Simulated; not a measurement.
# S6Tl6B2, a composed functional: a self-consistent calculation at fixed positions

Program: an electronic-structure code (development build), plane waves with its own PAW datasets. The cell is strained, with displaced atoms. It was generated, and needn't be a real material.

## Input

Lengths are in Å, energies in eV and positions fractional. Keys for the starting density, mixing and convergence are left out.

```yaml
crystal:
  lattice:
    - [5.63611, -0.107295, 0.039937]
    - [-0.191157, 9.861912, 0.142687]
    - [-0.930902, 0.116077, 6.76211]
  atoms:
    - { symbol: S, position: [0.672323, 0.236777, 0.467765] }
    - { symbol: S, position: [0.327994, 0.7506, 0.564944] }
    - { symbol: Tl, position: [0.730515, 0.565113, 0.329393] }
    - { symbol: Tl, position: [0.233593, 0.087451, 0.661251] }
    - { symbol: Tl, position: [0.249072, 0.446038, 0.671347] }
    - { symbol: Tl, position: [0.712769, 0.96364, 0.31258] }
    - { symbol: B, position: [0.40732, 0.233609, 0.24735] }
    - { symbol: B, position: [0.618465, 0.741503, 0.758012] }
    - { symbol: S, position: [0.273304, 0.065058, 0.178301] }
    - { symbol: S, position: [0.754538, 0.57773, 0.877265] }
    - { symbol: S, position: [0.75854, 0.90974, 0.820333] }
    - { symbol: S, position: [0.253169, 0.415569, 0.146388] }
    - { symbol: Tl, position: [0.862364, 0.249665, 0.98065] }
    - { symbol: Tl, position: [0.185977, 0.756512, 0.016968] }
kpoints:
  mp_grid: { grid: [3, 2, 3], shift: [0.5, 0.0, 0.0] }
magnetization:
  spin_polarized: false
scf:
  occupations: { method: gaussian, width: 0.0148 }
  lower_state_search: "off"
hamiltonian:
  pseudopotentials: { kind: paw }
  xc:
    exchange: { pbe: { weight: 1.0, kappa: 0.682, mu: 0.2443 } }
    correlation: lyp
basis:
  ecutwfc: 420
```

## Result

- Free energy: -74540.5843 eV per cell, -5324.3274 eV per atom (its zero depends on the PAW datasets)
- Energy extrapolated to zero smearing: -74540.5843 eV per cell
- Valence electrons: 120
- k-points at the start of the run: 10
- Spin: not polarised

Electrons near each atom are the smooth valence density's integral over a sphere (radii in Å: S 1.32, Tl 1.40, B 1.15). The spheres may overlap, only waves up to 11 Å⁻¹ are summed, and the values aren't ionic charges.

| Atom | Electrons |
|---|---|
| S 1 | 5.30 |
| S 2 | 5.28 |
| Tl 3 | 11.13 |
| Tl 4 | 11.13 |
| Tl 5 | 11.14 |
| Tl 6 | 11.20 |
| B 7 | 2.81 |
| B 8 | 2.95 |
| S 9 | 5.44 |
| S 10 | 5.35 |
| S 11 | 5.40 |
| S 12 | 5.26 |
| Tl 13 | 11.17 |
| Tl 14 | 11.16 |

Long-wave Fourier components of the smooth valence density, as the integral over the cell of the density times exp(-iG·r), in electrons:

| h k l | d, Å | Re | Im |
|---|---|---|---|
| 0 1 0 | 9.853 | 0.82 | -2.12 |
| 0 0 1 | 6.766 | 2.97 | -0.09 |
| 0 1 1 | 5.656 | -0.29 | -0.11 |
| 1 0 0 | 5.586 | -0.21 | -1.57 |
| 0 1 -1 | 5.503 | -2.14 | 4.95 |
| 1 -1 0 | 4.933 | 0.29 | 4.20 |
| 0 2 0 | 4.927 | 4.72 | -4.98 |
| 1 1 0 | 4.790 | -1.93 | -2.59 |
| 1 0 -1 | 4.609 | -2.92 | -4.82 |
| 1 -1 -1 | 4.254 | -4.26 | -2.84 |
| 1 1 -1 | 4.099 | 7.20 | -2.97 |
| 1 0 1 | 4.059 | 29.6 | 4.84 |
| 0 2 1 | 4.039 | -18.5 | -0.60 |
| 0 2 -1 | 3.928 | -15.7 | 9.20 |

This state isn't known to be the ground state.
